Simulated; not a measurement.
# K, r2SCAN: a self-consistent calculation at fixed positions

Program: an electronic-structure code (development build), plane waves with its own PAW datasets. The cell matches entry 9011006 of the Crystallography Open Database, at 0.992 times its volume per atom.

## Input

Lengths are in Å, energies in eV and positions fractional. Keys for the starting density, mixing and convergence are left out.

```yaml
crystal:
  lattice:
    - [-2.610577, 2.610577, 2.610577]
    - [2.610577, -2.610577, 2.610577]
    - [2.610577, 2.610577, -2.610577]
  atoms:
    - { symbol: K, position: [0.0, 0.0, 0.0] }
kpoints:
  mp_grid: { grid: [5, 5, 5], shift: [0.5, 0.5, 0.5] }
magnetization:
  spin_polarized: false
scf:
  occupations: { method: fermi_dirac }
  lower_state_search: "off"
hamiltonian:
  pseudopotentials: { kind: paw }
  xc: r2scan
basis:
  ecutwfc: 500
```

## Result

- Free energy: -1542.4652 eV per cell, -1542.4652 eV per atom (its zero depends on the PAW datasets)
- Energy extrapolated to zero smearing: -1542.4487 eV per cell
- Valence electrons: 9
- k-points at the start of the run: 10
- Spin: not polarised

Electrons near each atom are the smooth valence density's integral over a sphere (radii in Å: K 1.40). The spheres may overlap, only waves up to 11 Å⁻¹ are summed, and the values aren't ionic charges.

| Atom | Electrons |
|---|---|
| K 1 | 7.80 |

Long-wave Fourier components of the smooth valence density, as its integral over the cell times exp(-iG·r), in electrons:

| h k l | d, Å | Re | Im |
|---|---|---|---|
| 0 0 1 | 3.692 | 5.85 | 0.00 |
| 0 1 0 | 3.692 | 5.85 | 0.00 |
| 0 1 -1 | 3.692 | 5.85 | 0.00 |
| 1 0 0 | 3.692 | 5.85 | 0.00 |
| 1 0 -1 | 3.692 | 5.85 | 0.00 |
| 1 -1 0 | 3.692 | 5.85 | 0.00 |
| 1 1 -1 | 2.611 | 4.41 | 0.00 |
| 1 -1 1 | 2.611 | 4.41 | 0.00 |
| 1 -1 -1 | 2.611 | 4.41 | 0.00 |
| 0 1 1 | 2.131 | 3.32 | 0.00 |
| 0 1 -2 | 2.131 | 3.32 | 0.00 |
| 0 2 -1 | 2.131 | 3.32 | 0.00 |
| 1 0 1 | 2.131 | 3.32 | 0.00 |
| 1 0 -2 | 2.131 | 3.32 | 0.00 |

This state isn't known to be the ground state.
